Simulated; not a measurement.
# PdCoF6, r2SCAN +U: a self-consistent calculation at fixed positions

Program: an electronic-structure code (development build), plane waves with its own PAW datasets. The cell is a known structure type with other elements put in, then strained and with its atoms displaced. It was generated, and needn't be a real material.

## Input

Lengths are in Å, energies in eV and positions fractional. Keys for the starting density, mixing and convergence are left out.

```yaml
crystal:
  lattice:
    - [4.906668, 0.082063, 0.004835]
    - [-2.382266, 4.209894, -0.046317]
    - [-0.042928, -2.880616, 4.563476]
  atoms:
    - { symbol: Pd, position: [0.946173, 0.992525, 0.98212] }
    - { symbol: Co, position: [0.526144, 0.987846, 0.482391] }
    - { symbol: F, position: [0.228175, 0.866056, 0.748676] }
    - { symbol: F, position: [0.887613, 0.135162, 0.745883] }
    - { symbol: F, position: [0.701452, 0.529472, 0.771539] }
    - { symbol: F, position: [0.844906, 0.162086, 0.305977] }
    - { symbol: F, position: [0.083193, 0.866858, 0.273176] }
    - { symbol: F, position: [0.346315, 0.454721, 0.25228] }
kpoints:
  mp_grid: { grid: [5, 5, 4], shift: [0.0, 0.0, 0.0] }
magnetization:
  spin_polarized: true
scf:
  occupations: { method: tetrahedron }
hamiltonian:
  pseudopotentials: { kind: paw }
  xc: r2scan
  hubbard:
    projectors: all-electron-ortho-atomic
    sites:
      - { species: Co, l: d, u: 1.91, j: 0.9 }
      - { species: Pd, l: d, u: 3.86, j: 0.59 }
basis:
  ecutwfc: 500
```

## Result

- Free energy: -16966.8686 eV per cell, -2120.8586 eV per atom (its zero depends on the PAW datasets)
- Valence electrons: 77
- k-points at the start of the run: 51
- Spin: collinear
- Total spin moment of the cell: about 3.0 μB

Electrons near each atom are the smooth valence density's integral over a sphere (radii in Å: Pd 1.40, Co 1.39, F 0.96). The spheres may overlap, only waves up to 11 Å⁻¹ are summed, and the values aren't ionic charges. The spin moments are the program's own, from other spheres that don't overlap.

| Atom | Electrons | Spin moment, μB |
|---|---|---|
| Pd 1 | 19.16 | 0.04 |
| Co 2 | 16.76 | 2.51 |
| F 3 | 6.71 | 0.02 |
| F 4 | 6.85 | 0.04 |
| F 5 | 6.97 | 0.01 |
| F 6 | 6.88 | 0.04 |
| F 7 | 6.68 | 0.03 |
| F 8 | 6.78 | 0.04 |

Long-wave Fourier components of the smooth valence density, as its integral over the cell times exp(-iG·r), in electrons:

| h k l | d, Å | Re | Im |
|---|---|---|---|
| 0 0 1 | 4.534 | -2.64 | 0.35 |
| 1 0 0 | 4.099 | 8.06 | 7.37 |
| 0 1 -1 | 4.079 | 0.32 | -0.03 |
| 1 -1 0 | 3.988 | 2.00 | 6.54 |
| 1 0 -1 | 3.655 | 29.9 | 0.08 |
| 1 -1 1 | 3.585 | 32.6 | -3.19 |
| 0 1 0 | 3.570 | 29.2 | 0.42 |
| 0 1 -2 | 2.682 | 18.0 | -4.34 |
| 1 0 1 | 2.659 | 13.1 | 2.37 |
| 1 -1 -1 | 2.624 | 15.8 | 0.06 |
| 1 1 -1 | 2.489 | 3.72 | 0.81 |
| 2 -1 0 | 2.452 | 8.20 | 2.32 |
| 1 -2 1 | 2.418 | 9.54 | 2.14 |
| 1 0 -2 | 2.309 | -4.15 | 3.29 |

This state isn't known to be the ground state.
